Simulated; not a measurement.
# Tm2O6B2, PBE: a self-consistent calculation at fixed positions

Program: an electronic-structure code (development build), plane waves with its own PAW datasets. The cell is a known structure type with other elements put in, at an estimated volume. It was generated, and needn't be a real material. It carries a charge of -1 e.

## Input

Lengths are in Å, energies in eV and positions fractional. Keys for the starting density, mixing and convergence are left out.

```yaml
crystal:
  lattice:
    - [6.06017069, 0.0, 0.0]
    - [0.0, 4.86500282, 0.0]
    - [-1.19638895, 0.0, 3.78800576]
  atoms:
    - { symbol: Tm, position: [0.7755, 0.25, 0.6209] }
    - { symbol: Tm, position: [0.2245, 0.75, 0.3791] }
    - { symbol: O, position: [0.376, 0.25, 0.311] }
    - { symbol: O, position: [0.624, 0.75, 0.689] }
    - { symbol: B, position: [0.215, 0.25, 0.999] }
    - { symbol: B, position: [0.785, 0.75, 0.001] }
    - { symbol: O, position: [0.179, 0.018, 0.845] }
    - { symbol: O, position: [0.821, 0.518, 0.155] }
    - { symbol: O, position: [0.821, 0.982, 0.155] }
    - { symbol: O, position: [0.179, 0.482, 0.845] }
kpoints:
  mp_grid: { grid: [3, 4, 5], shift: [0.0, 0.5, 0.0] }
magnetization:
  spin_polarized: true
scf:
  occupations: { method: fermi_dirac }
hamiltonian:
  pseudopotentials: { kind: paw }
  xc: pbe
total_charge: -1
basis:
  ecutwfc: 420
```

## Result

- Free energy: -29540.2099 eV per cell, -2954.0210 eV per atom (its zero depends on the PAW datasets)
- Energy extrapolated to zero smearing: -29540.0316 eV per cell
- Valence electrons: 89
- k-points at the start of the run: 16
- Spin: collinear
- Total spin moment of the cell: about 3.0 μB

Electrons near each atom are the smooth valence density's integral over a sphere (radii in Å: Tm 1.40, O 0.95, B 1.15). The spheres may overlap, only waves up to 11 Å⁻¹ are summed, and the values aren't ionic charges. The spin moments are the program's own, from other spheres that don't overlap.

| Atom | Electrons | Spin moment, μB |
|---|---|---|
| Tm 1 | 20.88 | 1.47 |
| Tm 2 | 20.88 | 1.47 |
| O 3 | 5.95 | 0.00 |
| O 4 | 5.95 | 0.00 |
| B 5 | 6.76 | 0.00 |
| B 6 | 6.76 | 0.00 |
| O 7 | 6.02 | 0.01 |
| O 8 | 6.02 | 0.01 |
| O 9 | 6.02 | 0.01 |
| O 10 | 6.02 | 0.01 |

Long-wave Fourier components of the smooth valence density, as the integral over the cell of the density times exp(-iG·r), in electrons:

| h k l | d, Å | Re | Im |
|---|---|---|---|
| 1 0 0 | 5.779 | 9.11 | 0.00 |
| 0 0 1 | 3.788 | -14.7 | 0.00 |
| 1 0 -1 | 3.724 | 19.6 | 0.00 |
| 1 1 0 | 3.722 | 22.2 | 0.00 |
| 1 -1 0 | 3.722 | -22.2 | 0.00 |
| 0 1 1 | 2.989 | 15.0 | 0.00 |
| 0 1 -1 | 2.989 | -15.0 | 0.00 |
| 1 1 -1 | 2.957 | -33.6 | 0.00 |
| 1 -1 -1 | 2.957 | 33.6 | 0.00 |
| 2 0 0 | 2.889 | -42.5 | 0.00 |
| 1 0 1 | 2.804 | -9.68 | 0.00 |
| 2 0 -1 | 2.727 | -0.04 | 0.00 |
| 2 1 0 | 2.484 | 14.7 | 0.00 |
| 2 -1 0 | 2.484 | -14.7 | 0.00 |

This state isn't known to be the ground state. An open f shell has many self-consistent states, and a run often ends in a higher one.
